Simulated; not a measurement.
# W4O12, r2SCAN +U: a self-consistent calculation at fixed positions

Program: an electronic-structure code (development build), plane waves with its own PAW datasets. The cell matches entry 1010618 of the Crystallography Open Database, at 0.996 times its volume per atom.

## Input

Lengths are in Å, energies in eV and positions fractional. Keys for the starting density, mixing and convergence are left out.

```yaml
crystal:
  lattice:
    - [7.27043927, 0.0, 0.0]
    - [0.0, 7.47017662, 0.0]
    - [0.0, 0.0, 3.81498325]
  atoms:
    - { symbol: W, position: [0.25, 0.031, 0.0625], spin: 1.0 }
    - { symbol: W, position: [0.75, 0.969, 0.9375], spin: -1.0 }
    - { symbol: W, position: [0.25, 0.531, 0.0625], spin: 1.0 }
    - { symbol: W, position: [0.75, 0.469, 0.9375], spin: -1.0 }
    - { symbol: O, position: [0.0, 0.0, 0.0], spin: 0.0 }
    - { symbol: O, position: [0.5, 0.0, 0.0], spin: 0.0 }
    - { symbol: O, position: [0.0, 0.5, 0.0], spin: 0.0 }
    - { symbol: O, position: [0.5, 0.5, 0.0], spin: 0.0 }
    - { symbol: O, position: [0.25, 0.281, 0.0], spin: 0.0 }
    - { symbol: O, position: [0.75, 0.719, 0.0], spin: 0.0 }
    - { symbol: O, position: [0.25, 0.219, 0.0], spin: 0.0 }
    - { symbol: O, position: [0.75, 0.781, 0.0], spin: 0.0 }
    - { symbol: O, position: [0.25, 0.031, 0.5625], spin: 0.0 }
    - { symbol: O, position: [0.75, 0.969, 0.4375], spin: 0.0 }
    - { symbol: O, position: [0.25, 0.531, 0.4375], spin: 0.0 }
    - { symbol: O, position: [0.75, 0.469, 0.5625], spin: 0.0 }
kpoints:
  mp_grid: { grid: [3, 3, 5], shift: [0.0, 0.5, 0.0] }
magnetization:
  spin_polarized: true
scf:
  occupations: { method: fermi_dirac }
  lower_state_search: "off"
hamiltonian:
  pseudopotentials: { kind: paw }
  xc: r2scan
  hubbard:
    projectors: all-electron-ortho-atomic
    sites: [{ species: W, l: d, u_eff: 2.91 }]
basis:
  ecutwfc: 500
```

## Result

- Free energy: -47828.3011 eV per cell, -2989.2688 eV per atom (its zero depends on the PAW datasets)
- Energy extrapolated to zero smearing: -47828.2664 eV per cell
- Valence electrons: 128
- k-points at the start of the run: 16
- Spin: collinear
- Total spin moment of the cell: about 0.0 μB

Electrons near each atom are the smooth valence density's integral over a sphere (radii in Å: W 1.40, O 0.95). The spheres may overlap, only waves up to 11 Å⁻¹ are summed, and the values aren't ionic charges. The spin moments are the program's own, from other spheres that don't overlap.

| Atom | Electrons | Spin moment, μB |
|---|---|---|
| W 1 | 16.05 | 0.03 |
| W 2 | 16.05 | -0.03 |
| W 3 | 15.40 | 0.17 |
| W 4 | 15.40 | -0.17 |
| O 5 | 5.96 | 0.00 |
| O 6 | 5.96 | 0.00 |
| O 7 | 5.98 | 0.00 |
| O 8 | 5.98 | 0.00 |
| O 9 | 9.79 | 0.00 |
| O 10 | 9.79 | 0.00 |
| O 11 | 10.54 | 0.00 |
| O 12 | 10.54 | 0.00 |
| O 13 | 5.88 | 0.04 |
| O 14 | 5.88 | -0.04 |
| O 15 | 6.48 | -0.02 |
| O 16 | 6.48 | 0.02 |

Long-wave Fourier components of the smooth valence density, as the integral over the cell of the density times exp(-iG·r), in electrons:

| h k l | d, Å | Re | Im |
|---|---|---|---|
| 0 1 0 | 7.470 | 0.44 | 0.00 |
| 1 1 0 | 5.210 | -20.2 | 0.00 |
| 1 -1 0 | 5.210 | 20.2 | 0.00 |
| 0 0 1 | 3.815 | 54.3 | 0.00 |
| 0 2 0 | 3.735 | 55.1 | 0.00 |
| 2 0 0 | 3.635 | -53.2 | 0.00 |
| 0 1 1 | 3.398 | 0.99 | 0.00 |
| 0 1 -1 | 3.398 | -1.43 | 0.00 |
| 1 0 1 | 3.378 | -12.6 | 0.00 |
| 1 0 -1 | 3.378 | 12.6 | 0.00 |
| 1 2 0 | 3.322 | -19.8 | 0.00 |
| 1 -2 0 | 3.322 | 19.8 | 0.00 |
| 2 1 0 | 3.269 | -0.27 | 0.00 |
| 2 -1 0 | 3.269 | -0.27 | 0.00 |

This state isn't known to be the ground state.
